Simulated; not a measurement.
# Be2Ba2F8Pb, a composed functional: a self-consistent calculation at fixed positions

Program: an electronic-structure code (development build), plane waves with its own PAW datasets. The cell is a known structure type with other elements put in, then strained and with its atoms displaced. It was generated, and needn't be a real material.

## Input

Lengths are in Å, energies in eV and positions fractional. Keys for the starting density, mixing and convergence are left out.

```yaml
crystal:
  lattice:
    - [5.563419, 0.059629, -0.001723]
    - [-2.730069, 4.782894, 0.012476]
    - [-2.766655, 1.591218, 6.809132]
  atoms:
    - { symbol: Be, position: [0.405964, 0.586418, 0.216774] }
    - { symbol: Be, position: [0.600847, 0.416806, 0.77508] }
    - { symbol: Ba, position: [0.222935, 0.786663, 0.618906] }
    - { symbol: Ba, position: [0.786457, 0.203336, 0.39119] }
    - { symbol: F, position: [0.356499, 0.700494, 0.998186] }
    - { symbol: F, position: [0.694984, 0.343516, 0.016863] }
    - { symbol: Pb, position: [0.988901, 0.956852, 0.003863] }
    - { symbol: F, position: [0.290658, 0.751848, 0.28243] }
    - { symbol: F, position: [0.273553, 0.252192, 0.329185] }
    - { symbol: F, position: [0.743609, 0.714377, 0.297266] }
    - { symbol: F, position: [0.709693, 0.284092, 0.699411] }
    - { symbol: F, position: [0.265372, 0.280701, 0.7224] }
    - { symbol: F, position: [0.713289, 0.750969, 0.707571] }
kpoints:
  mp_grid: { grid: [4, 4, 3], shift: [0.0, 0.0, 0.0] }
magnetization:
  spin_polarized: false
scf:
  occupations: { method: tetrahedron }
  lower_state_search: "off"
hamiltonian:
  pseudopotentials: { kind: paw }
  xc: { exchange: r2scan, correlation: pbe }
basis:
  ecutwfc: 500
```

## Result

- Free energy: -30528.1890 eV per cell, -2348.3222 eV per atom (its zero depends on the PAW datasets)
- Valence electrons: 94
- k-points at the start of the run: 26
- Spin: not polarised

Electrons near each atom are the smooth valence density's integral over a sphere (radii in Å: Be 1.31, Ba 1.40, F 0.96, Pb 1.40). The spheres may overlap, only waves up to 11 Å⁻¹ are summed, and the values aren't ionic charges.

| Atom | Electrons |
|---|---|
| Be 1 | 5.19 |
| Be 2 | 5.50 |
| Ba 3 | 7.41 |
| Ba 4 | 7.41 |
| F 5 | 6.82 |
| F 6 | 6.78 |
| Pb 7 | 11.93 |
| F 8 | 6.81 |
| F 9 | 6.80 |
| F 10 | 6.80 |
| F 11 | 6.84 |
| F 12 | 6.81 |
| F 13 | 6.82 |

Long-wave Fourier components of the smooth valence density, as its integral over the cell times exp(-iG·r), in electrons:

| h k l | d, Å | Re | Im |
|---|---|---|---|
| 0 0 1 | 6.804 | 3.07 | 0.00 |
| 1 0 0 | 4.731 | -1.50 | 1.61 |
| 0 1 0 | 4.678 | 1.84 | 3.67 |
| 1 -1 -1 | 4.650 | 1.51 | -2.53 |
| 1 0 -1 | 4.386 | 7.86 | 2.46 |
| 0 1 1 | 4.361 | 8.24 | 3.70 |
| 1 -1 0 | 4.318 | 6.32 | -2.44 |
| 1 0 1 | 3.523 | -1.42 | 0.32 |
| 0 1 -1 | 3.493 | -3.87 | 5.35 |
| 1 -1 -2 | 3.491 | -4.23 | -5.27 |
| 0 0 2 | 3.402 | -8.05 | 0.39 |
| 1 0 -2 | 3.123 | 6.45 | 0.78 |
| 0 1 2 | 3.121 | 10.1 | 1.34 |
| 1 -1 1 | 3.098 | 4.86 | 0.03 |

This state isn't known to be the ground state.
